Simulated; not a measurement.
# LaBAl2Ru2, r2SCAN: a self-consistent calculation at fixed positions

Program: an electronic-structure code (development build), plane waves with its own PAW datasets. The cell is strained, with displaced atoms. It was generated, and needn't be a real material.

## Input

Lengths are in Å, energies in eV and positions fractional. Keys for the starting density, mixing and convergence are left out.

```yaml
crystal:
  lattice:
    - [4.302688, -0.003412, 0.000454]
    - [-0.003412, 4.304875, -9.7e-05]
    - [0.000611, -0.00013, 5.79157]
  atoms:
    - { symbol: La, position: [0.997577, 0.001502, 0.506517] }
    - { symbol: B, position: [0.003831, 0.990711, 0.999956] }
    - { symbol: Al, position: [0.505924, 0.507706, 0.25602] }
    - { symbol: Al, position: [0.505665, 0.484986, 0.739979] }
    - { symbol: Ru, position: [0.003462, 0.499498, 0.999379] }
    - { symbol: Ru, position: [0.494057, 0.998491, 0.995436] }
kpoints:
  mp_grid: { grid: [4, 4, 3], shift: [0.0, 0.5, 0.5] }
magnetization:
  spin_polarized: false
scf:
  occupations: { method: fermi_dirac, width: 0.0166 }
  lower_state_search: "off"
hamiltonian:
  pseudopotentials: { kind: paw }
  xc: r2scan
basis:
  ecutwfc: 500
```

## Result

- Free energy: -19287.2790 eV per cell, -3214.5465 eV per atom (its zero depends on the PAW datasets)
- Energy extrapolated to zero smearing: -19287.2784 eV per cell
- Valence electrons: 52
- k-points at the start of the run: 24
- Spin: not polarised

Electrons near each atom are the smooth valence density's integral over a sphere (radii in Å: La 1.40, B 1.15, Al 1.40, Ru 1.40). The spheres may overlap, only waves up to 11 Å⁻¹ are summed, and the values aren't ionic charges.

| Atom | Electrons |
|---|---|
| La 1 | 8.15 |
| B 2 | 2.97 |
| Al 3 | 2.22 |
| Al 4 | 2.25 |
| Ru 5 | 15.31 |
| Ru 6 | 15.31 |

Long-wave Fourier components of the smooth valence density, as its integral over the cell times exp(-iG·r), in electrons:

| h k l | d, Å | Re | Im |
|---|---|---|---|
| 0 0 1 | 5.792 | 22.0 | 0.79 |
| 0 1 0 | 4.305 | 5.69 | 0.07 |
| 1 0 0 | 4.303 | 5.68 | -0.58 |
| 0 1 -1 | 3.455 | -3.33 | -0.26 |
| 0 1 1 | 3.455 | -3.09 | 0.71 |
| 1 0 1 | 3.454 | -3.17 | -0.84 |
| 1 0 -1 | 3.454 | -3.20 | -0.70 |
| 1 -1 0 | 3.046 | -13.1 | -0.14 |
| 1 1 0 | 3.041 | -13.1 | -0.23 |
| 0 0 2 | 2.896 | 22.6 | 0.28 |
| 1 -1 1 | 2.696 | -19.4 | -0.36 |
| 1 -1 -1 | 2.695 | -19.5 | -0.06 |
| 1 1 1 | 2.692 | -19.5 | -0.37 |
| 1 1 -1 | 2.692 | -19.4 | -0.07 |

This state isn't known to be the ground state.
